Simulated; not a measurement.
# Cs2Ir2Cd2Sb6, PBE: a self-consistent calculation at fixed positions

Program: an electronic-structure code (development build), plane waves with its own PAW datasets. The cell is a known structure type with other elements put in, then strained and with its atoms displaced. It was generated, and needn't be a real material.

## Input

Lengths are in Å, energies in eV and positions fractional. Keys for the starting density, mixing and convergence are left out.

```yaml
crystal:
  lattice:
    - [4.345243, 0.000254, -0.00889]
    - [2.172158, -7.986737, -0.001958]
    - [0.023265, 0.003566, -11.373609]
  atoms:
    - { symbol: Cs, position: [0.257452, 0.489387, 0.751131] }
    - { symbol: Cs, position: [0.752303, 0.507441, 0.251755] }
    - { symbol: Ir, position: [0.995185, 0.002063, 0.502971] }
    - { symbol: Ir, position: [0.984976, 0.000476, 0.999128] }
    - { symbol: Cd, position: [0.455297, 0.079307, 0.245102] }
    - { symbol: Cd, position: [0.527201, 0.917434, 0.749463] }
    - { symbol: Sb, position: [0.057786, 0.875228, 0.256781] }
    - { symbol: Sb, position: [0.935699, 0.129703, 0.75296] }
    - { symbol: Sb, position: [0.372586, 0.248119, 0.456966] }
    - { symbol: Sb, position: [0.631376, 0.74081, 0.952206] }
    - { symbol: Sb, position: [0.63313, 0.740625, 0.559455] }
    - { symbol: Sb, position: [0.382383, 0.249828, 0.056701] }
kpoints:
  mp_grid: { grid: [4, 3, 2], shift: [0.5, 0.0, 0.5] }
magnetization:
  spin_polarized: false
scf:
  occupations: { method: fermi_dirac }
  lower_state_search: "off"
hamiltonian:
  pseudopotentials: { kind: paw }
  xc: pbe
basis:
  ecutwfc: 420
```

## Result

- Free energy: -90624.6104 eV per cell, -7552.0509 eV per atom (its zero depends on the PAW datasets)
- Energy extrapolated to zero smearing: -90624.4489 eV per cell
- Valence electrons: 182
- k-points at the start of the run: 12
- Spin: not polarised

Electrons near each atom are the smooth valence density's integral over a sphere (radii in Å: Cs 1.40, Ir 1.40, Cd 1.40, Sb 1.40). The spheres may overlap, only waves up to 11 Å⁻¹ are summed, and the values aren't ionic charges.

| Atom | Electrons |
|---|---|
| Cs 1 | 6.71 |
| Cs 2 | 6.70 |
| Ir 3 | 15.53 |
| Ir 4 | 15.52 |
| Cd 5 | 18.96 |
| Cd 6 | 18.94 |
| Sb 7 | 13.06 |
| Sb 8 | 13.05 |
| Sb 9 | 12.97 |
| Sb 10 | 12.97 |
| Sb 11 | 13.01 |
| Sb 12 | 13.04 |

Long-wave Fourier components of the smooth valence density, as its integral over the cell times exp(-iG·r), in electrons:

| h k l | d, Å | Re | Im |
|---|---|---|---|
| 0 0 1 | 11.373 | 0.13 | 1.06 |
| 0 1 0 | 7.987 | 66.9 | -0.40 |
| 0 1 -1 | 6.538 | 14.9 | 0.58 |
| 0 1 1 | 6.534 | -14.7 | -0.72 |
| 0 0 2 | 5.687 | -3.90 | -3.01 |
| 0 1 -2 | 4.634 | -7.39 | -0.44 |
| 0 1 2 | 4.631 | -9.61 | -1.20 |
| 1 0 0 | 4.193 | -16.2 | 1.27 |
| 1 1 0 | 4.193 | -16.3 | -0.58 |
| 0 2 0 | 3.993 | 6.76 | -2.65 |
| 1 0 1 | 3.939 | -17.0 | 1.01 |
| 1 1 1 | 3.939 | 18.0 | 1.68 |
| 1 1 -1 | 3.929 | -18.2 | 0.17 |
| 1 0 -1 | 3.929 | 14.6 | 2.10 |

This state isn't known to be the ground state.
